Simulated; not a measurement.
# Au3Hg3La3, PBE: a self-consistent calculation at fixed positions

Program: an electronic-structure code (development build), plane waves with its own PAW datasets. The cell is a known structure type with other elements put in, then strained and with its atoms displaced. It was generated, and needn't be a real material.

## Input

Lengths are in Å, energies in eV and positions fractional. Keys for the starting density, mixing and convergence are left out.

```yaml
crystal:
  lattice:
    - [7.714675, -0.033695, -0.135398]
    - [-3.886518, 6.97491, -0.106528]
    - [-0.07561, -0.112345, 4.354733]
  atoms:
    - { symbol: Au, position: [0.015161, 0.991076, 0.372448] }
    - { symbol: Hg, position: [0.29286, 0.977814, 0.059516] }
    - { symbol: Hg, position: [0.773854, 0.777767, 0.119682] }
    - { symbol: Hg, position: [0.989896, 0.262881, 0.980679] }
    - { symbol: Au, position: [0.351524, 0.742909, 0.012486] }
    - { symbol: Au, position: [0.642394, 0.343458, 0.985429] }
    - { symbol: La, position: [0.534193, 0.981323, 0.540718] }
    - { symbol: La, position: [0.382334, 0.419532, 0.51613] }
    - { symbol: La, position: [0.942962, 0.629719, 0.480806] }
kpoints:
  mp_grid: { grid: [3, 3, 4], shift: [0.0, 0.0, 0.5] }
magnetization:
  spin_polarized: false
scf:
  occupations: { method: fermi_dirac }
  lower_state_search: "off"
hamiltonian:
  pseudopotentials: { kind: paw }
  xc: pbe
basis:
  ecutwfc: 420
```

## Result

- Free energy: -99633.9015 eV per cell, -11070.4335 eV per atom (its zero depends on the PAW datasets)
- Energy extrapolated to zero smearing: -99633.7823 eV per cell
- Valence electrons: 150
- k-points at the start of the run: 18
- Spin: not polarised

Electrons near each atom are the smooth valence density's integral over a sphere (radii in Å: Au 1.40, Hg 1.40, La 1.40). The spheres may overlap, only waves up to 11 Å⁻¹ are summed, and the values aren't ionic charges.

| Atom | Electrons |
|---|---|
| Au 1 | 18.68 |
| Hg 2 | 19.33 |
| Hg 3 | 19.44 |
| Hg 4 | 18.55 |
| Au 5 | 18.45 |
| Au 6 | 17.87 |
| La 7 | 8.38 |
| La 8 | 8.14 |
| La 9 | 8.34 |

Long-wave Fourier components of the smooth valence density, as its integral over the cell times exp(-iG·r), in electrons:

| h k l | d, Å | Re | Im |
|---|---|---|---|
| 0 1 0 | 6.951 | 21.6 | 9.31 |
| 1 -1 0 | 6.772 | 3.59 | -9.59 |
| 1 0 0 | 6.715 | 5.23 | -1.37 |
| 0 0 1 | 4.348 | 42.1 | -23.6 |
| 1 -2 0 | 3.989 | 4.24 | -9.88 |
| 1 1 0 | 3.955 | 14.5 | -23.9 |
| 2 -1 0 | 3.855 | 29.2 | 30.4 |
| 0 1 -1 | 3.774 | -16.3 | 14.1 |
| 1 0 -1 | 3.746 | -12.0 | 10.3 |
| 1 -1 -1 | 3.669 | -12.0 | 19.0 |
| 1 -1 1 | 3.649 | -26.1 | -16.5 |
| 0 1 1 | 3.605 | 14.6 | -18.2 |
| 1 0 1 | 3.561 | -7.59 | -10.7 |
| 0 2 0 | 3.475 | -11.4 | 23.7 |

This state isn't known to be the ground state.
